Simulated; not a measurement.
# Y4Tl4, PBE with spin-orbit coupling: a self-consistent calculation at fixed positions

Program: an electronic-structure code (development build), plane waves with its own PAW datasets. The cell is strained, with displaced atoms. It was generated, and needn't be a real material.

## Input

Lengths are in Å, energies in eV and positions fractional. Keys for the starting density, mixing and convergence are left out.

```yaml
crystal:
  lattice:
    - [7.403751, -0.057269, 0.169406]
    - [-0.057269, 7.479825, -0.114552]
    - [0.084703, -0.057276, 3.641069]
  atoms:
    - { symbol: "Y", position: [0.234038, 0.263166, 0.520491] }
    - { symbol: "Y", position: [0.237464, 0.73672, 0.51994] }
    - { symbol: "Y", position: [0.742803, 0.257132, 0.549744] }
    - { symbol: "Y", position: [0.759929, 0.725199, 0.516149] }
    - { symbol: Tl, position: [0.002576, 0.005522, 0.006158] }
    - { symbol: Tl, position: [0.986042, 0.482664, 0.019799] }
    - { symbol: Tl, position: [0.495584, 0.98775, 0.977041] }
    - { symbol: Tl, position: [0.529157, 0.466774, 0.996385] }
kpoints:
  mp_grid: { grid: [3, 3, 5], shift: [0.0, 0.5, 0.5] }
magnetization:
  noncollinear: true
  spin_orbit: true
scf:
  occupations: { method: fermi_dirac }
hamiltonian:
  pseudopotentials: { kind: paw_fr }
  xc: pbe
basis:
  ecutwfc: 420
```

## Result

- Free energy: -61319.7730 eV per cell, -7664.9716 eV per atom (its zero depends on the PAW datasets)
- Energy extrapolated to zero smearing: -61319.6758 eV per cell
- Valence electrons: 96
- k-points at the start of the run: 23
- Spin: spinor wavefunctions, with every site's spin moment under 0.01 μB

Electrons near each atom are the smooth valence density's integral over a sphere (radii in Å: Y 1.40, Tl 1.40). The spheres may overlap, only waves up to 11 Å⁻¹ are summed, and the values aren't ionic charges.

| Atom | Electrons |
|---|---|
| Y 1 | 8.92 |
| Y 2 | 8.87 |
| Y 3 | 9.03 |
| Y 4 | 8.92 |
| Tl 5 | 11.47 |
| Tl 6 | 11.59 |
| Tl 7 | 11.43 |
| Tl 8 | 11.57 |

Long-wave Fourier components of the smooth valence density, as its integral over the cell times exp(-iG·r), in electrons:

| h k l | d, Å | Re | Im |
|---|---|---|---|
| 0 1 0 | 7.476 | -3.20 | -3.30 |
| 1 0 0 | 7.397 | 2.01 | 2.68 |
| 1 -1 0 | 5.296 | -1.10 | -4.06 |
| 1 1 0 | 5.221 | 0.18 | -2.95 |
| 0 2 0 | 3.738 | 7.40 | 4.62 |
| 2 0 0 | 3.699 | 7.46 | -3.48 |
| 0 0 1 | 3.637 | 8.18 | 4.30 |
| 1 -2 0 | 3.356 | -1.06 | 4.99 |
| 2 -1 0 | 3.334 | 4.92 | 3.53 |
| 1 0 1 | 3.325 | -1.89 | -0.59 |
| 1 2 0 | 3.317 | 0.11 | -1.57 |
| 0 1 -1 | 3.311 | 1.20 | -3.51 |
| 2 1 0 | 3.296 | 0.91 | -0.25 |
| 0 1 1 | 3.232 | 3.30 | -0.93 |

This state isn't known to be the ground state.
